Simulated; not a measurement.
# SH2, r2SCAN: a self-consistent calculation at fixed positions

Program: an electronic-structure code (development build), plane waves with its own PAW datasets. The system is an isolated atom, molecule or cluster in a periodic box.

## Input

Lengths are in Å, energies in eV and positions fractional. Keys for the starting density, mixing and convergence are left out.

```yaml
crystal:
  lattice:
    - [9.832682, 0.0, 0.0]
    - [0.0, 8.760613, 0.0]
    - [0.0, 0.0, 9.825868]
  atoms:
    - { symbol: S, position: [0.435711212, 0.501387853, 0.572718542] }
    - { symbol: H, position: [0.573014643, 0.479237168, 0.565714396] }
    - { symbol: H, position: [0.426985357, 0.520762832, 0.427281458] }
kpoints:
  mp_grid: { grid: [1, 1, 1], shift: [0.0, 0.0, 0.0] }
magnetization:
  spin_polarized: false
scf:
  occupations: { method: gaussian, width: 0.0157 }
  lower_state_search: "off"
hamiltonian:
  pseudopotentials: { kind: paw }
  xc: r2scan
basis:
  ecutwfc: 500
```

## Result

- Free energy: -937.8660 eV per cell, -312.6220 eV per atom (its zero depends on the PAW datasets)
- Energy extrapolated to zero smearing: -937.8660 eV per cell
- Valence electrons: 8
- k-points at the start of the run: 1
- Spin: not polarised

Electrons near each atom are the smooth valence density's integral over a sphere (radii in Å: S 1.32, H 0.66). The spheres may overlap, only waves up to 11 Å⁻¹ are summed, and the values aren't ionic charges.

| Atom | Electrons |
|---|---|
| S 1 | 5.51 |
| H 2 | 0.74 |
| H 3 | 0.67 |

Long-wave Fourier components of the smooth valence density, as its integral over the cell times exp(-iG·r), in electrons:

| h k l | d, Å | Re | Im |
|---|---|---|---|
| 1 0 0 | 9.833 | -6.83 | -2.26 |
| 0 0 1 | 9.826 | -6.72 | 2.50 |
| 0 1 0 | 8.761 | -7.20 | 0.05 |
| 1 0 1 | 6.950 | 6.39 | -0.26 |
| 1 0 -1 | 6.950 | 5.12 | 3.98 |
| 1 1 0 | 6.541 | 6.23 | 1.96 |
| 1 -1 0 | 6.541 | 6.08 | 2.06 |
| 0 1 1 | 6.539 | 6.10 | -2.25 |
| 0 1 -1 | 6.539 | 6.02 | 2.19 |
| 1 1 1 | 5.445 | -5.84 | 0.26 |
| 1 1 -1 | 5.445 | -4.67 | -3.51 |
| 1 -1 1 | 5.445 | -5.65 | 0.19 |
| 1 -1 -1 | 5.445 | -4.61 | -3.57 |
| 2 0 0 | 4.916 | 4.11 | 3.28 |

This state isn't known to be the ground state.
